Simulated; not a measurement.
# Al2H8Na2, r2SCAN: a self-consistent calculation at fixed positions

Program: an electronic-structure code (development build), plane waves with its own PAW datasets. The cell is strained, with displaced atoms. It was generated, and needn't be a real material.

## Input

Lengths are in Å, energies in eV and positions fractional. Keys for the starting density, mixing and convergence are left out.

```yaml
crystal:
  lattice:
    - [0.044477, 4.927302, 0.015661]
    - [4.950802, 0.044477, 0.044443]
    - [2.447425, 2.468195, -5.522738]
  atoms:
    - { symbol: Al, position: [0.514448, 0.512612, 0.969222] }
    - { symbol: Al, position: [0.273029, 0.759119, 0.504561] }
    - { symbol: H, position: [0.29328, 0.89788, 0.688296] }
    - { symbol: H, position: [0.621794, 0.283422, 0.154117] }
    - { symbol: H, position: [0.005833, 0.457134, 0.662354] }
    - { symbol: H, position: [0.201247, 0.584722, 0.127068] }
    - { symbol: H, position: [0.446535, 0.342417, 0.869046] }
    - { symbol: H, position: [0.118592, 0.955527, 0.337719] }
    - { symbol: H, position: [0.688508, 0.824353, 0.843698] }
    - { symbol: H, position: [0.563418, 0.709748, 0.336022] }
    - { symbol: Na, position: [0.011578, 0.005108, 0.991547] }
    - { symbol: Na, position: [0.740971, 0.269948, 0.50044] }
kpoints:
  mp_grid: { grid: [4, 4, 3], shift: [0.0, 0.5, 0.0] }
magnetization:
  spin_polarized: false
scf:
  occupations: { method: cold, width: 0.0152 }
  lower_state_search: "off"
hamiltonian:
  pseudopotentials: { kind: paw }
  xc: r2scan
basis:
  ecutwfc: 500
```

## Result

- Free energy: -4186.9988 eV per cell, -348.9166 eV per atom (its zero depends on the PAW datasets)
- Energy extrapolated to zero smearing: -4186.9988 eV per cell
- Valence electrons: 32
- k-points at the start of the run: 24
- Spin: not polarised

Electrons near each atom are the smooth valence density's integral over a sphere (radii in Å: Al 1.40, H 0.66, Na 1.40). The spheres may overlap, only waves up to 11 Å⁻¹ are summed, and the values aren't ionic charges.

| Atom | Electrons |
|---|---|
| Al 1 | 2.91 |
| Al 2 | 2.55 |
| H 3 | 0.72 |
| H 4 | 0.73 |
| H 5 | 0.69 |
| H 6 | 0.72 |
| H 7 | 0.82 |
| H 8 | 0.72 |
| H 9 | 0.74 |
| H 10 | 0.74 |
| Na 11 | 8.22 |
| Na 12 | 8.19 |

Long-wave Fourier components of the smooth valence density, as the integral over the cell of the density times exp(-iG·r), in electrons:

| h k l | d, Å | Re | Im |
|---|---|---|---|
| 0 0 1 | 5.552 | 0.56 | 0.86 |
| 0 1 0 | 4.551 | 4.71 | -5.18 |
| 1 0 0 | 4.514 | 4.46 | 4.83 |
| 1 0 1 | 4.493 | 5.50 | -5.86 |
| 0 1 1 | 4.491 | 6.23 | 5.30 |
| 1 1 1 | 3.523 | 0.38 | 0.60 |
| 1 -1 0 | 3.461 | -0.24 | -1.86 |
| 1 1 0 | 2.998 | 14.5 | -1.27 |
| 0 1 -1 | 2.990 | 5.97 | 4.76 |
| 1 0 -1 | 2.968 | 5.44 | -6.54 |
| 1 1 2 | 2.952 | 14.7 | 0.04 |
| 1 0 2 | 2.951 | 5.01 | 5.08 |
| 1 -1 1 | 2.948 | 14.0 | 1.12 |
| 0 1 2 | 2.939 | 3.90 | -4.93 |

This state isn't known to be the ground state.
